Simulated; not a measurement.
# Pt12Hf4, PBE: a self-consistent calculation at fixed positions

Program: an electronic-structure code (development build), plane waves with its own PAW datasets. The cell matches entry 1523507 of the Crystallography Open Database, at 1.008 times its volume per atom.

## Input

Lengths are in Å, energies in eV and positions fractional. Keys for the starting density, mixing and convergence are left out.

```yaml
crystal:
  lattice:
    - [5.651273, 0.0, 0.0]
    - [-2.825637, 4.894147, 0.0]
    - [0.0, 0.0, 9.232953]
  atoms:
    - { symbol: Pt, position: [0.5, 0.0, 0.0] }
    - { symbol: Pt, position: [0.5, 0.5, 0.5] }
    - { symbol: Pt, position: [0.0, 0.5, 0.0] }
    - { symbol: Pt, position: [0.5, 0.0, 0.5] }
    - { symbol: Pt, position: [0.5, 0.5, 0.0] }
    - { symbol: Pt, position: [0.0, 0.5, 0.5] }
    - { symbol: Hf, position: [0.3333, 0.6667, 0.25] }
    - { symbol: Hf, position: [0.6666, 0.3333, 0.75] }
    - { symbol: Hf, position: [0.0, 0.0, 0.0] }
    - { symbol: Hf, position: [0.0, 0.0, 0.5] }
    - { symbol: Pt, position: [0.833, 0.666, 0.25] }
    - { symbol: Pt, position: [0.167, 0.833, 0.75] }
    - { symbol: Pt, position: [0.334, 0.167, 0.25] }
    - { symbol: Pt, position: [0.167, 0.334, 0.75] }
    - { symbol: Pt, position: [0.833, 0.167, 0.25] }
    - { symbol: Pt, position: [0.666, 0.833, 0.75] }
kpoints:
  mp_grid: { grid: [4, 4, 2], shift: [0.0, 0.0, 0.0] }
magnetization:
  spin_polarized: false
scf:
  occupations: { method: methfessel_paxton, width: 0.028 }
  lower_state_search: "off"
hamiltonian:
  pseudopotentials: { kind: paw }
  xc: pbe
basis:
  ecutwfc: 420
```

## Result

- Free energy: -213178.5163 eV per cell, -13323.6573 eV per atom (its zero depends on the PAW datasets)
- Energy extrapolated to zero smearing: -213178.5159 eV per cell
- Valence electrons: 320
- k-points at the start of the run: 14
- Spin: not polarised

Electrons near each atom are the smooth valence density's integral over a sphere (radii in Å: Pt 1.40, Hf 1.40). The spheres may overlap, only waves up to 11 Å⁻¹ are summed, and the values aren't ionic charges.

| Atom | Electrons |
|---|---|
| Pt 1 | 17.16 |
| Pt 2 | 17.16 |
| Pt 3 | 17.16 |
| Pt 4 | 17.16 |
| Pt 5 | 17.16 |
| Pt 6 | 17.16 |
| Hf 7 | 24.10 |
| Hf 8 | 24.10 |
| Hf 9 | 24.12 |
| Hf 10 | 24.12 |
| Pt 11 | 17.16 |
| Pt 12 | 17.16 |
| Pt 13 | 17.16 |
| Pt 14 | 17.16 |
| Pt 15 | 17.16 |
| Pt 16 | 17.16 |

Long-wave Fourier components of the smooth valence density, as its integral over the cell times exp(-iG·r), in electrons:

| h k l | d, Å | Re | Im |
|---|---|---|---|
| 0 1 0 | 4.894 | 7.01 | 0.00 |
| 1 0 0 | 4.894 | 7.00 | -0.01 |
| 1 -1 0 | 4.894 | 7.00 | -0.01 |
| 0 0 2 | 4.617 | 0.04 | 0.00 |
| 0 1 1 | 4.324 | 12.0 | 0.00 |
| 0 1 -1 | 4.324 | -12.0 | 0.00 |
| 1 0 1 | 4.324 | -12.0 | -0.01 |
| 1 0 -1 | 4.324 | 12.0 | 0.01 |
| 1 -1 1 | 4.324 | 12.0 | 0.01 |
| 1 -1 -1 | 4.324 | -12.0 | -0.01 |
| 0 1 2 | 3.358 | 20.1 | 0.00 |
| 0 1 -2 | 3.358 | 20.1 | 0.00 |
| 1 0 2 | 3.358 | 20.1 | 0.01 |
| 1 0 -2 | 3.358 | 20.1 | 0.01 |

This state isn't known to be the ground state.
